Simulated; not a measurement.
# F6CdTi, r2SCAN: a self-consistent calculation at fixed positions

Program: an electronic-structure code (development build), plane waves with its own PAW datasets. The cell is a slab in vacuum. It was generated, and needn't be a real material.

## Input

Lengths are in Å, energies in eV and positions fractional. Keys for the starting density, mixing and convergence are left out.

```yaml
crystal:
  lattice:
    - [5.431025, 0.0, 0.0]
    - [2.864738, 4.641018, 0.0]
    - [0.0, 0.0, 21.19294209]
  atoms:
    - { symbol: F, position: [0.002956, 0.625124, 0.40437286] }
    - { symbol: F, position: [0.261564, 0.01639, 0.40107692] }
    - { symbol: F, position: [0.687083, 0.169481, 0.41034373] }
    - { symbol: F, position: [0.300472, 0.589371, 0.54620277] }
    - { symbol: F, position: [0.062969, 0.182626, 0.54947485] }
    - { symbol: F, position: [0.668581, 0.96681, 0.5408829] }
    - { symbol: Cd, position: [0.366562, 0.265128, 0.59892308] }
    - { symbol: Ti, position: [0.673328, 0.582657, 0.46824135] }
kpoints:
  mp_grid: { grid: [4, 4, 1], shift: [0.5, 0.0, 0.0] }
magnetization:
  spin_polarized: false
scf:
  occupations: { method: fermi_dirac }
  lower_state_search: "off"
hamiltonian:
  pseudopotentials: { kind: paw }
  xc: r2scan
efield:
  axis: 3
  dipole_correction: true
  amplitude: 0.093
basis:
  ecutwfc: 500
```

## Result

- Free energy: -15623.9561 eV per cell, -1952.9945 eV per atom (its zero depends on the PAW datasets)
- Energy extrapolated to zero smearing: -15623.8938 eV per cell
- Valence electrons: 74
- k-points at the start of the run: 8
- Spin: not polarised

Electrons near each atom are the smooth valence density's integral over a sphere (radii in Å: F 0.96, Cd 1.40, Ti 1.40). The spheres may overlap, only waves up to 11 Å⁻¹ are summed, and the values aren't ionic charges.

| Atom | Electrons |
|---|---|
| F 1 | 6.47 |
| F 2 | 6.45 |
| F 3 | 6.46 |
| F 4 | 6.70 |
| F 5 | 6.63 |
| F 6 | 6.68 |
| Cd 7 | 18.80 |
| Ti 8 | 9.77 |

Long-wave Fourier components of the smooth valence density, as the integral over the cell of the density times exp(-iG·r), in electrons:

| h k l | d, Å | Re | Im |
|---|---|---|---|
| 0 0 1 | 21.193 | -65.1 | 3.10 |
| 0 0 2 | 10.597 | 41.6 | -5.65 |
| 0 0 3 | 7.064 | -12.3 | 7.41 |
| 0 0 4 | 5.298 | -13.0 | -8.45 |
| 1 1 0 | 4.753 | -12.2 | 9.11 |
| 0 1 0 | 4.641 | -0.66 | -14.8 |
| 1 1 1 | 4.638 | 2.16 | -11.5 |
| 1 1 -1 | 4.638 | 17.3 | -1.66 |
| 1 0 0 | 4.622 | -10.7 | -7.96 |
| 0 1 1 | 4.534 | 11.1 | 10.2 |
| 0 1 -1 | 4.534 | -8.74 | 12.8 |
| 1 0 1 | 4.515 | 18.2 | -1.71 |
| 1 0 -1 | 4.515 | 0.24 | 12.4 |
| 1 1 2 | 4.337 | 9.05 | 7.87 |

This state isn't known to be the ground state.
